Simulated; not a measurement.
# PdPb, r2SCAN: a self-consistent calculation at fixed positions

Program: an electronic-structure code (development build), plane waves with its own PAW datasets. The cell is a known structure type with other elements put in, at an estimated volume. It was generated, and needn't be a real material.

## Input

Lengths are in Å, energies in eV and positions fractional. Keys for the starting density, mixing and convergence are left out.

```yaml
crystal:
  lattice:
    - [3.598976, 0.0, 0.0]
    - [0.0, 3.598976, 0.0]
    - [0.0, 0.0, 3.598976]
  atoms:
    - { symbol: Pd, position: [0.0, 0.0, 0.0] }
    - { symbol: Pb, position: [0.5, 0.5, 0.5] }
kpoints:
  mp_grid: { grid: [5, 5, 5], shift: [0.5, 0.5, 0.5] }
magnetization:
  spin_polarized: false
scf:
  occupations: { method: gaussian, width: 0.0116 }
  lower_state_search: "off"
hamiltonian:
  pseudopotentials: { kind: paw }
  xc: r2scan
basis:
  ecutwfc: 500
```

## Result

- Free energy: -18906.7120 eV per cell, -9453.3560 eV per atom (its zero depends on the PAW datasets)
- Energy extrapolated to zero smearing: -18906.7114 eV per cell
- Valence electrons: 32
- k-points at the start of the run: 10
- Spin: not polarised

Electrons near each atom are the smooth valence density's integral over a sphere (radii in Å: Pd 1.40, Pb 1.40). The spheres may overlap, only waves up to 11 Å⁻¹ are summed, and the values aren't ionic charges.

| Atom | Electrons |
|---|---|
| Pd 1 | 17.14 |
| Pb 2 | 11.94 |

Long-wave Fourier components of the smooth valence density, as the integral over the cell of the density times exp(-iG·r), in electrons:

| h k l | d, Å | Re | Im |
|---|---|---|---|
| 0 0 1 | 3.599 | 4.44 | 0.00 |
| 0 1 0 | 3.599 | 4.44 | 0.00 |
| 1 0 0 | 3.599 | 4.44 | 0.00 |
| 0 1 1 | 2.545 | 16.2 | 0.00 |
| 0 1 -1 | 2.545 | 16.2 | 0.00 |
| 1 0 1 | 2.545 | 16.2 | 0.00 |
| 1 0 -1 | 2.545 | 16.2 | 0.00 |
| 1 1 0 | 2.545 | 16.2 | 0.00 |
| 1 -1 0 | 2.545 | 16.2 | 0.00 |
| 1 1 1 | 2.078 | 3.28 | 0.00 |
| 1 1 -1 | 2.078 | 3.28 | 0.00 |
| 1 -1 1 | 2.078 | 3.28 | 0.00 |
| 1 -1 -1 | 2.078 | 3.28 | 0.00 |
| 0 0 2 | 1.800 | 9.76 | 0.00 |

This state isn't known to be the ground state.
